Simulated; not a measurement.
# SiH, r2SCAN: a self-consistent calculation at fixed positions

Program: an electronic-structure code (development build), plane waves with its own PAW datasets. The system is an isolated atom, molecule or cluster in a periodic box.

## Input

Lengths are in Å, energies in eV and positions fractional. Keys for the starting density, mixing and convergence are left out.

```yaml
crystal:
  lattice:
    - [10.456383, 0.0, 0.0]
    - [0.0, 10.381917, 0.0]
    - [0.0, 0.0, 12.433857]
  atoms:
    - { symbol: Si, position: [0.468697817, 0.48362769, 0.590261274], spin: 1.0 }
    - { symbol: H, position: [0.531302183, 0.51637231, 0.409738726], spin: -1.0 }
kpoints:
  mp_grid: { grid: [1, 1, 1], shift: [0.0, 0.0, 0.0] }
magnetization:
  spin_polarized: true
scf:
  occupations: { method: fermi_dirac }
hamiltonian:
  pseudopotentials: { kind: paw }
  xc: r2scan
basis:
  ecutwfc: 500
total_charge: 1
```

## Result

- Free energy: -642.8124 eV per cell, -321.4062 eV per atom (its zero depends on the PAW datasets)
- Energy extrapolated to zero smearing: -642.8115 eV per cell
- Valence electrons: 4
- k-points at the start of the run: 1
- Spin: collinear
- Total spin moment of the cell: about 0.0 μB

Electrons near each atom are the smooth valence density's integral over a sphere (radii in Å: Si 1.40, H 0.66). The spheres may overlap, only waves up to 11 Å⁻¹ are summed, and the values aren't ionic charges. The spin moments are the program's own, from other spheres that don't overlap.

| Atom | Electrons | Spin moment, μB |
|---|---|---|
| Si 1 | 2.20 | 0.12 |
| H 2 | 0.43 | -0.25 |

Long-wave Fourier components of the smooth valence density, as its integral over the cell times exp(-iG·r), in electrons:

| h k l | d, Å | Re | Im |
|---|---|---|---|
| 0 0 1 | 12.434 | -3.17 | 0.99 |
| 1 0 0 | 10.456 | -3.64 | -0.36 |
| 0 1 0 | 10.382 | -3.69 | -0.19 |
| 1 0 1 | 8.003 | 3.28 | -0.63 |
| 1 0 -1 | 8.003 | 2.50 | 1.11 |
| 0 1 1 | 7.969 | 3.14 | -0.76 |
| 0 1 -1 | 7.969 | 2.73 | 1.02 |
| 1 1 0 | 7.367 | 3.28 | 0.49 |
| 1 -1 0 | 7.367 | 3.44 | 0.16 |
| 1 1 1 | 6.338 | -3.16 | 0.42 |
| 1 1 -1 | 6.338 | -2.07 | -1.07 |
| 1 -1 1 | 6.338 | -2.91 | 0.71 |
| 1 -1 -1 | 6.338 | -2.56 | -0.92 |
| 0 0 2 | 6.217 | 1.36 | -1.17 |

This state isn't known to be the ground state.
